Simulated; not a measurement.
# In4As3K, PBE: a self-consistent calculation at fixed positions

Program: an electronic-structure code (development build), plane waves with its own PAW datasets. The cell is a known structure type with other elements put in, then strained and with its atoms displaced. It was generated, and needn't be a real material.

## Input

Lengths are in Å, energies in eV and positions fractional. Keys for the starting density, mixing and convergence are left out.

```yaml
crystal:
  lattice:
    - [2.312599, 4.001857, -0.032515]
    - [-2.350116, 4.023517, -0.074984]
    - [0.126195, -2.841272, 12.621123]
  atoms:
    - { symbol: In, position: [0.090079, 0.070254, 0.262304] }
    - { symbol: In, position: [0.911165, 0.933578, 0.732223] }
    - { symbol: In, position: [0.265326, 0.300194, 0.895337] }
    - { symbol: In, position: [0.687879, 0.697151, 0.093122] }
    - { symbol: As, position: [0.230777, 0.237291, 0.680552] }
    - { symbol: As, position: [0.753539, 0.770515, 0.315026] }
    - { symbol: As, position: [0.014799, 0.99347, 0.008154] }
    - { symbol: K, position: [0.516508, 0.520304, 0.502534] }
kpoints:
  mp_grid: { grid: [5, 5, 2], shift: [0.5, 0.0, 0.0] }
magnetization:
  spin_polarized: false
scf:
  occupations: { method: fermi_dirac }
  lower_state_search: "off"
hamiltonian:
  pseudopotentials: { kind: paw }
  xc: pbe
basis:
  ecutwfc: 420
```

## Result

- Free energy: -38498.1345 eV per cell, -4812.2668 eV per atom (its zero depends on the PAW datasets)
- Energy extrapolated to zero smearing: -38498.0554 eV per cell
- Valence electrons: 106
- k-points at the start of the run: 26
- Spin: not polarised

Electrons near each atom are the smooth valence density's integral over a sphere (radii in Å: In 1.40, As 1.40, K 1.40). The spheres may overlap, only waves up to 11 Å⁻¹ are summed, and the values aren't ionic charges.

| Atom | Electrons |
|---|---|
| In 1 | 11.41 |
| In 2 | 11.43 |
| In 3 | 11.40 |
| In 4 | 11.40 |
| As 5 | 14.04 |
| As 6 | 14.01 |
| As 7 | 13.89 |
| K 8 | 7.83 |

Long-wave Fourier components of the smooth valence density, as its integral over the cell times exp(-iG·r), in electrons:

| h k l | d, Å | Re | Im |
|---|---|---|---|
| 0 0 1 | 12.580 | 12.0 | -0.08 |
| 0 0 2 | 6.290 | -11.7 | -2.36 |
| 0 0 3 | 4.194 | 28.4 | -0.90 |
| 0 1 0 | 4.011 | 19.1 | 0.95 |
| 1 1 -1 | 4.000 | 19.1 | 0.08 |
| 1 0 0 | 3.994 | 18.5 | -1.08 |
| 0 1 -1 | 3.980 | -13.4 | 1.47 |
| 1 0 -1 | 3.926 | -9.89 | -3.54 |
| 1 1 0 | 3.903 | -10.6 | -5.11 |
| 1 1 -2 | 3.727 | 27.0 | 0.30 |
| 1 0 1 | 3.698 | 32.8 | -0.03 |
| 0 1 1 | 3.681 | 33.2 | -0.98 |
| 0 1 -2 | 3.610 | -13.8 | 3.24 |
| 1 0 -2 | 3.542 | -12.1 | 0.20 |

This state isn't known to be the ground state.
